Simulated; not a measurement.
# O2ErRb, r2SCAN with spin-orbit coupling: a self-consistent calculation at fixed positions

Program: an electronic-structure code (development build), plane waves with its own PAW datasets. The cell is a known structure type with other elements put in, at an estimated volume. It was generated, and needn't be a real material.

## Input

Lengths are in Å, energies in eV and positions fractional. Keys for the starting density, mixing and convergence are left out.

```yaml
crystal:
  lattice:
    - [1.701038, 2.946276, 0.0]
    - [-1.701038, 2.946276, 0.0]
    - [0.0, -1.964184, 6.395377]
  atoms:
    - { symbol: O, position: [0.223, 0.223, 0.669] }
    - { symbol: O, position: [0.777, 0.777, 0.331] }
    - { symbol: Er, position: [0.5, 0.5, 0.5], spin: 3, spin_axis: [0.5, 0.86602, 0.0] }
    - { symbol: Rb, position: [0.0, 0.0, 0.0] }
kpoints:
  mp_grid: { grid: [6, 6, 3], shift: [0.5, 0.5, 0.0] }
magnetization:
  noncollinear: true
  spin_orbit: true
scf:
  occupations: { method: fermi_dirac }
hamiltonian:
  pseudopotentials: { kind: paw_fr }
  xc: r2scan
basis:
  ecutwfc: 500
```

## Result

- Free energy: -16495.1153 eV per cell, -4123.7788 eV per atom (its zero depends on the PAW datasets)
- Energy extrapolated to zero smearing: -16495.1153 eV per cell
- Valence electrons: 43
- k-points at the start of the run: 54
- Spin: spinor wavefunctions
- Total spin moment of the cell: about (1.5, 2.6, 0.0) μB

Electrons near each atom are the smooth valence density's integral over a sphere (radii in Å: O 0.95, Er 1.40, Rb 1.40). The spheres may overlap, only waves up to 11 Å⁻¹ are summed, and the values aren't ionic charges. The spin moments are the program's own, under a smooth weight round each atom that overlaps its neighbours', so an atom can show some of a neighbour's spin and they needn't add up to the total.

| Atom | Electrons | Spin moment (x, y, z), μB |
|---|---|---|
| O 1 | 5.75 | 0.04, 0.07, 0.00 |
| O 2 | 5.75 | 0.04, 0.07, 0.00 |
| Er 3 | 20.13 | 1.42, 2.46, 0.00 |
| Rb 4 | 7.54 | 0.00, 0.00, 0.00 |

Long-wave Fourier components of the smooth valence density, as its integral over the cell times exp(-iG·r), in electrons:

| h k l | d, Å | Re | Im |
|---|---|---|---|
| 0 0 1 | 6.395 | -17.9 | 0.00 |
| 0 0 2 | 3.198 | 14.4 | 0.00 |
| 0 1 0 | 2.912 | -8.55 | 0.00 |
| 1 0 0 | 2.912 | -8.55 | 0.00 |
| 1 1 -1 | 2.912 | -8.55 | 0.00 |
| 0 1 -1 | 2.816 | 9.30 | 0.00 |
| 1 0 -1 | 2.816 | 9.30 | 0.00 |
| 1 1 0 | 2.816 | 9.30 | 0.00 |
| 0 1 1 | 2.510 | 22.2 | 0.00 |
| 1 0 1 | 2.510 | 22.2 | 0.00 |
| 1 1 -2 | 2.510 | 22.2 | 0.00 |
| 0 1 -2 | 2.337 | -3.63 | 0.00 |
| 1 0 -2 | 2.337 | -3.63 | 0.00 |
| 1 1 1 | 2.337 | -3.63 | 0.00 |

This state isn't known to be the ground state. An open f shell has many self-consistent states, and a run often ends in a higher one.
